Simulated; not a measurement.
# Hg4S2O8, r2SCAN: a self-consistent calculation at fixed positions

Program: an electronic-structure code (development build), plane waves with its own PAW datasets. The cell matches entry 2239823 of the Crystallography Open Database, at 0.986 times its volume per atom.

## Input

Lengths are in Å, energies in eV and positions fractional. Keys for the starting density, mixing and convergence are left out.

```yaml
crystal:
  lattice:
    - [6.24780625, 0.0, 0.0]
    - [0.0, 4.4083309, 0.0]
    - [-0.24611605, 0.0, 8.3169448]
  atoms:
    - { symbol: Hg, position: [0.19318, 0.05289, 0.97966] }
    - { symbol: Hg, position: [0.80682, 0.05289, 0.52034] }
    - { symbol: Hg, position: [0.80682, 0.94711, 0.02034] }
    - { symbol: Hg, position: [0.19318, 0.94711, 0.47966] }
    - { symbol: S, position: [0.5, 0.5674, 0.25] }
    - { symbol: S, position: [0.5, 0.4326, 0.75] }
    - { symbol: O, position: [0.6943, 0.3901, 0.2586] }
    - { symbol: O, position: [0.3057, 0.3901, 0.2414] }
    - { symbol: O, position: [0.3057, 0.6099, 0.7414] }
    - { symbol: O, position: [0.6943, 0.6099, 0.7586] }
    - { symbol: O, position: [0.5038, 0.772, 0.1058] }
    - { symbol: O, position: [0.4962, 0.772, 0.3942] }
    - { symbol: O, position: [0.4962, 0.228, 0.8942] }
    - { symbol: O, position: [0.5038, 0.228, 0.6058] }
kpoints:
  mp_grid: { grid: [3, 4, 2], shift: [0.0, 0.5, 0.0] }
magnetization:
  spin_polarized: false
scf:
  occupations: { method: fermi_dirac }
  lower_state_search: "off"
hamiltonian:
  pseudopotentials: { kind: paw }
  xc: r2scan
basis:
  ecutwfc: 500
```

## Result

- Free energy: -61665.3751 eV per cell, -4404.6697 eV per atom (its zero depends on the PAW datasets)
- Energy extrapolated to zero smearing: -61665.3751 eV per cell
- Valence electrons: 140
- k-points at the start of the run: 8
- Spin: not polarised

Electrons near each atom are the smooth valence density's integral over a sphere (radii in Å: Hg 1.40, S 1.32, O 0.95). The spheres may overlap, only waves up to 11 Å⁻¹ are summed, and the values aren't ionic charges.

| Atom | Electrons |
|---|---|
| Hg 1 | 18.55 |
| Hg 2 | 18.55 |
| Hg 3 | 18.55 |
| Hg 4 | 18.55 |
| S 5 | 10.29 |
| S 6 | 10.29 |
| O 7 | 5.98 |
| O 8 | 5.98 |
| O 9 | 5.98 |
| O 10 | 5.98 |
| O 11 | 5.96 |
| O 12 | 5.96 |
| O 13 | 5.96 |
| O 14 | 5.96 |

Long-wave Fourier components of the smooth valence density, as its integral over the cell times exp(-iG·r), in electrons:

| h k l | d, Å | Re | Im |
|---|---|---|---|
| 1 0 0 | 6.245 | -14.7 | 0.00 |
| 0 1 0 | 4.408 | 39.4 | 0.00 |
| 0 0 2 | 4.159 | 36.7 | 0.00 |
| 0 1 1 | 3.895 | 4.42 | 0.00 |
| 0 1 -1 | 3.895 | -4.42 | 0.00 |
| 1 1 0 | 3.602 | 26.9 | 0.00 |
| 1 -1 0 | 3.602 | 26.9 | 0.00 |
| 1 0 -2 | 3.510 | 15.3 | 0.00 |
| 1 0 2 | 3.415 | 37.8 | 0.00 |
| 1 1 -1 | 3.326 | -8.48 | 0.00 |
| 1 -1 -1 | 3.326 | 8.48 | 0.00 |
| 1 1 1 | 3.284 | -25.7 | 0.00 |
| 1 -1 1 | 3.284 | 25.7 | 0.00 |
| 2 0 0 | 3.123 | -29.4 | 0.00 |

This state isn't known to be the ground state.
